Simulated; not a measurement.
# Mn2Cl4, PBE: a self-consistent calculation at fixed positions

Program: an electronic-structure code (development build), plane waves with its own PAW datasets. The cell is a known structure type with other elements put in, then strained and with its atoms displaced. It was generated, and needn't be a real material.

## Input

Lengths are in Å, energies in eV and positions fractional. Keys for the starting density, mixing and convergence are left out.

```yaml
crystal:
  lattice:
    - [6.286955, 0.168877, 0.088078]
    - [0.168877, 6.232037, 0.219152]
    - [0.05983, 0.148867, 4.010479]
  atoms:
    - { symbol: Mn, position: [0.993835, 0.005463, 0.0116] }
    - { symbol: Mn, position: [0.492528, 0.509426, 0.504999] }
    - { symbol: Cl, position: [0.303115, 0.312053, 0.980691] }
    - { symbol: Cl, position: [0.189772, 0.79205, 0.488869] }
    - { symbol: Cl, position: [0.695102, 0.707327, 0.981716] }
    - { symbol: Cl, position: [0.812685, 0.193046, 0.50398] }
kpoints:
  mp_grid: { grid: [3, 3, 5], shift: [0.5, 0.5, 0.5] }
magnetization:
  spin_polarized: false
scf:
  occupations: { method: fermi_dirac }
  lower_state_search: "off"
hamiltonian:
  pseudopotentials: { kind: paw }
  xc: pbe
basis:
  ecutwfc: 420
```

## Result

- Free energy: -12115.2105 eV per cell, -2019.2018 eV per atom (its zero depends on the PAW datasets)
- Energy extrapolated to zero smearing: -12114.9184 eV per cell
- Valence electrons: 58
- k-points at the start of the run: 23
- Spin: not polarised

Electrons near each atom are the smooth valence density's integral over a sphere (radii in Å: Mn 1.40, Cl 1.28). The spheres may overlap, only waves up to 11 Å⁻¹ are summed, and the values aren't ionic charges.

| Atom | Electrons |
|---|---|
| Mn 1 | 13.80 |
| Mn 2 | 13.79 |
| Cl 3 | 6.12 |
| Cl 4 | 6.14 |
| Cl 5 | 6.11 |
| Cl 6 | 6.14 |

Long-wave Fourier components of the smooth valence density, as the integral over the cell of the density times exp(-iG·r), in electrons:

| h k l | d, Å | Re | Im |
|---|---|---|---|
| 1 0 0 | 6.278 | 0.52 | -0.17 |
| 0 1 0 | 6.213 | -0.20 | 0.75 |
| 1 1 0 | 4.537 | 26.8 | 0.76 |
| 1 -1 0 | 4.305 | 26.4 | 3.28 |
| 0 0 1 | 4.002 | -0.05 | 0.42 |
| 0 1 1 | 3.479 | 17.3 | -2.53 |
| 1 0 1 | 3.415 | 15.9 | -0.59 |
| 1 0 -1 | 3.335 | 16.4 | 2.50 |
| 0 1 -1 | 3.260 | 16.3 | 0.52 |
| 2 0 0 | 3.139 | 10.2 | 1.89 |
| 1 1 1 | 3.112 | -13.0 | -1.07 |
| 0 2 0 | 3.107 | 9.44 | -1.85 |
| 1 -1 -1 | 2.978 | 12.3 | -0.73 |
| 1 1 -1 | 2.901 | -11.7 | 1.39 |

This state isn't known to be the ground state. Spin polarisation was switched off, and a magnetic state may lie much lower.
